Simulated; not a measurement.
# In2GeO7, revPBE: a self-consistent calculation at fixed positions

Program: an electronic-structure code (development build), plane waves with its own PAW datasets. The cell is a crystal's, with a point defect. It was generated, and needn't be a real material.

## Input

Lengths are in Å, energies in eV and positions fractional. Keys for the starting density, mixing and convergence are left out.

```yaml
crystal:
  lattice:
    - [3.275799, 4.283223, -0.028859]
    - [3.361848, -4.348419, 0.012616]
    - [1.074686, 0.012259, -4.704366]
  atoms:
    - { symbol: In, position: [0.313245, 0.695707, 0.99543] }
    - { symbol: In, position: [0.715166, 0.298629, 0.977532] }
    - { symbol: Ge, position: [0.752822, 0.757084, 0.414673] }
    - { symbol: O, position: [0.015104, 0.007422, 0.482307] }
    - { symbol: O, position: [0.405918, 0.416501, 0.254618] }
    - { symbol: O, position: [0.58878, 0.564571, 0.707055] }
    - { symbol: O, position: [0.419806, 0.070368, 0.777936] }
    - { symbol: O, position: [0.957642, 0.609553, 0.218791] }
    - { symbol: O, position: [0.591681, 0.914697, 0.208946] }
    - { symbol: O, position: [0.058104, 0.360155, 0.800567] }
kpoints:
  mp_grid: { grid: [4, 4, 4], shift: [0.0, 0.5, 0.0] }
magnetization:
  spin_polarized: false
scf:
  occupations: { method: fermi_dirac }
  lower_state_search: "off"
hamiltonian:
  pseudopotentials: { kind: paw }
  xc: revpbe
total_charge: -2
basis:
  ecutwfc: 420
```

## Result

- Free energy: -19463.2072 eV per cell, -1946.3207 eV per atom (its zero depends on the PAW datasets)
- Energy extrapolated to zero smearing: -19463.0409 eV per cell
- Valence electrons: 84
- k-points at the start of the run: 32
- Spin: not polarised

Electrons near each atom are the smooth valence density's integral over a sphere (radii in Å: In 1.40, Ge 1.40, O 0.95). The spheres may overlap, only waves up to 11 Å⁻¹ are summed, and the values aren't ionic charges.

| Atom | Electrons |
|---|---|
| In 1 | 11.98 |
| In 2 | 12.04 |
| Ge 3 | 15.62 |
| O 4 | 5.56 |
| O 5 | 5.59 |
| O 6 | 5.93 |
| O 7 | 5.58 |
| O 8 | 5.84 |
| O 9 | 5.88 |
| O 10 | 5.65 |

Long-wave Fourier components of the smooth valence density, as its integral over the cell times exp(-iG·r), in electrons:

| h k l | d, Å | Re | Im |
|---|---|---|---|
| 0 1 0 | 5.229 | -8.45 | 10.4 |
| 1 0 0 | 5.122 | -8.75 | 11.4 |
| 0 0 1 | 4.702 | 7.94 | -5.01 |
| 1 -1 0 | 4.315 | 1.53 | 2.38 |
| 0 1 1 | 3.850 | 3.86 | -10.0 |
| 1 0 1 | 3.833 | -1.61 | -10.5 |
| 1 1 0 | 3.233 | -2.53 | -1.35 |
| 0 1 -1 | 3.225 | -21.1 | -8.69 |
| 1 -1 1 | 3.195 | -27.7 | -3.66 |
| 1 0 -1 | 3.184 | -14.4 | -6.82 |
| 1 -1 -1 | 3.164 | -30.2 | 8.89 |
| 1 1 1 | 2.998 | 26.3 | 5.92 |
| 1 -2 0 | 2.650 | 5.05 | -8.75 |
| 0 2 0 | 2.615 | -5.86 | 1.03 |

This state isn't known to be the ground state.
